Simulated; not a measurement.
# Os4S7Se, PBE: a self-consistent calculation at fixed positions

Program: an electronic-structure code (development build), plane waves with its own PAW datasets. The cell is a crystal's, with a point defect. It was generated, and needn't be a real material.

## Input

Lengths are in Å, energies in eV and positions fractional. Keys for the starting density, mixing and convergence are left out.

```yaml
crystal:
  lattice:
    - [5.706225, -0.052699, -0.018045]
    - [-0.052699, 5.72692, 0.000135]
    - [-0.018045, 0.000135, 5.758219]
  atoms:
    - { symbol: Os, position: [0.991567, 0.000374, 0.9974] }
    - { symbol: Os, position: [0.495417, 0.997014, 0.501813] }
    - { symbol: Os, position: [0.490543, 0.493467, 0.997819] }
    - { symbol: Os, position: [0.004087, 0.515957, 0.496026] }
    - { symbol: S, position: [0.367353, 0.376925, 0.383917] }
    - { symbol: S, position: [0.11774, 0.617973, 0.880926] }
    - { symbol: S, position: [0.874229, 0.131234, 0.631394] }
    - { symbol: S, position: [0.625031, 0.869513, 0.131132] }
    - { symbol: S, position: [0.62976, 0.634838, 0.612374] }
    - { symbol: Se, position: [0.8717, 0.380343, 0.128107] }
    - { symbol: S, position: [0.125668, 0.873629, 0.375112] }
    - { symbol: S, position: [0.377836, 0.12682, 0.883732] }
kpoints:
  mp_grid: { grid: [3, 3, 3], shift: [0.5, 0.5, 0.5] }
magnetization:
  spin_polarized: false
scf:
  occupations: { method: fermi_dirac }
  lower_state_search: "off"
hamiltonian:
  pseudopotentials: { kind: paw }
  xc: pbe
total_charge: -2
basis:
  ecutwfc: 420
```

## Result

- Free energy: -57295.0689 eV per cell, -4774.5891 eV per atom (its zero depends on the PAW datasets)
- Energy extrapolated to zero smearing: -57294.9721 eV per cell
- Valence electrons: 124
- k-points at the start of the run: 14
- Spin: not polarised

Electrons near each atom are the smooth valence density's integral over a sphere (radii in Å: Os 1.40, S 1.32, Se 1.40). The spheres may overlap, only waves up to 11 Å⁻¹ are summed, and the values aren't ionic charges.

| Atom | Electrons |
|---|---|
| Os 1 | 15.29 |
| Os 2 | 15.29 |
| Os 3 | 15.30 |
| Os 4 | 15.41 |
| S 5 | 5.68 |
| S 6 | 5.72 |
| S 7 | 5.67 |
| S 8 | 5.69 |
| S 9 | 5.68 |
| Se 10 | 15.61 |
| S 11 | 5.77 |
| S 12 | 5.71 |

Long-wave Fourier components of the smooth valence density, as its integral over the cell times exp(-iG·r), in electrons:

| h k l | d, Å | Re | Im |
|---|---|---|---|
| 0 0 1 | 5.758 | 6.30 | -6.99 |
| 0 1 0 | 5.726 | -7.12 | -5.21 |
| 1 0 0 | 5.705 | 6.74 | 6.18 |
| 1 -1 0 | 4.079 | -8.94 | -0.47 |
| 1 0 -1 | 4.066 | -0.06 | 9.57 |
| 0 1 -1 | 4.060 | -0.74 | -11.7 |
| 0 1 1 | 4.060 | -8.20 | -1.08 |
| 1 0 1 | 4.040 | 8.90 | 0.37 |
| 1 1 0 | 4.005 | -0.90 | -6.37 |
| 1 -1 -1 | 3.336 | 26.2 | -5.63 |
| 1 -1 1 | 3.322 | 25.0 | 7.30 |
| 1 1 -1 | 3.295 | 37.7 | -5.50 |
| 1 1 1 | 3.281 | 24.8 | -4.40 |
| 0 0 2 | 2.879 | 35.2 | -7.36 |

This state isn't known to be the ground state.
